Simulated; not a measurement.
# Cs3Se2O8H, a composed functional: a self-consistent calculation at fixed positions

Program: an electronic-structure code (development build), plane waves with its own PAW datasets. The cell is a slab in vacuum. It was generated, and needn't be a real material.

## Input

Lengths are in Å, energies in eV and positions fractional. Keys for the starting density, mixing and convergence are left out.

```yaml
crystal:
  lattice:
    - [10.700581, 0.0, 0.0]
    - [-1.810352, 8.45731, 0.0]
    - [0.0, 0.0, 19.28316011]
  atoms:
    - { symbol: Cs, position: [0.221223, 0.918933, 0.49783629] }
    - { symbol: Cs, position: [0.62657, 0.273191, 0.55920088] }
    - { symbol: Cs, position: [0.851618, 0.593021, 0.44079912] }
    - { symbol: Se, position: [0.554943, 0.716462, 0.46182758] }
    - { symbol: Se, position: [0.919999, 0.138364, 0.52820712] }
    - { symbol: O, position: [0.390906, 0.282276, 0.46523431] }
    - { symbol: O, position: [0.588926, 0.594527, 0.50969212] }
    - { symbol: O, position: [0.092275, 0.575273, 0.53315805] }
    - { symbol: O, position: [0.884649, 0.254868, 0.4860216] }
    - { symbol: O, position: [0.619423, 0.907685, 0.49238072] }
    - { symbol: O, position: [0.861496, 0.952254, 0.49784543] }
    - { symbol: O, position: [0.412933, 0.720683, 0.46607614] }
    - { symbol: O, position: [0.068545, 0.153609, 0.5374026] }
    - { symbol: H, position: [0.727679, 0.926277, 0.49161433] }
kpoints:
  mp_grid: { grid: [2, 2, 1], shift: [0.0, 0.0, 0.0] }
magnetization:
  spin_polarized: false
scf:
  occupations: { method: fermi_dirac }
  lower_state_search: "off"
hamiltonian:
  pseudopotentials: { kind: paw }
  xc: { exchange: slater, correlation: pbe }
efield:
  axis: 3
  dipole_correction: true
basis:
  ecutwfc: 420
```

## Result

- Free energy: -31390.0393 eV per cell, -2242.1457 eV per atom (its zero depends on the PAW datasets)
- Energy extrapolated to zero smearing: -31389.6433 eV per cell
- Valence electrons: 108
- k-points at the start of the run: 4
- Spin: not polarised

Electrons near each atom are the smooth valence density's integral over a sphere (radii in Å: Cs 1.40, Se 1.40, O 0.95, H 0.66). The spheres may overlap, only waves up to 11 Å⁻¹ are summed, and the values aren't ionic charges.

| Atom | Electrons |
|---|---|
| Cs 1 | 6.66 |
| Cs 2 | 6.66 |
| Cs 3 | 6.66 |
| Se 4 | 18.31 |
| Se 5 | 18.75 |
| O 6 | 5.17 |
| O 7 | 5.94 |
| O 8 | 5.18 |
| O 9 | 6.18 |
| O 10 | 5.75 |
| O 11 | 5.70 |
| O 12 | 5.87 |
| O 13 | 5.77 |
| H 14 | 0.78 |

Long-wave Fourier components of the smooth valence density, as its integral over the cell times exp(-iG·r), in electrons:

| h k l | d, Å | Re | Im |
|---|---|---|---|
| 0 0 1 | 19.283 | -104 | -1.59 |
| 1 0 0 | 10.463 | -0.97 | 20.4 |
| 0 0 2 | 9.642 | 93.2 | 2.95 |
| 1 0 1 | 9.197 | 1.07 | -13.3 |
| 1 0 -1 | 9.197 | 0.44 | -25.4 |
| 0 1 0 | 8.457 | 7.67 | 4.22 |
| 0 1 1 | 7.745 | 1.30 | -0.63 |
| 0 1 -1 | 7.745 | -17.5 | -7.85 |
| 1 -1 0 | 7.375 | 11.0 | 26.8 |
| 1 0 2 | 7.090 | -0.69 | 4.59 |
| 1 0 -2 | 7.090 | 0.39 | 28.7 |
| 1 -1 1 | 6.889 | -10.9 | -29.4 |
| 1 -1 -1 | 6.889 | -11.0 | -24.4 |
| 0 0 3 | 6.428 | -77.6 | -3.92 |

This state isn't known to be the ground state.
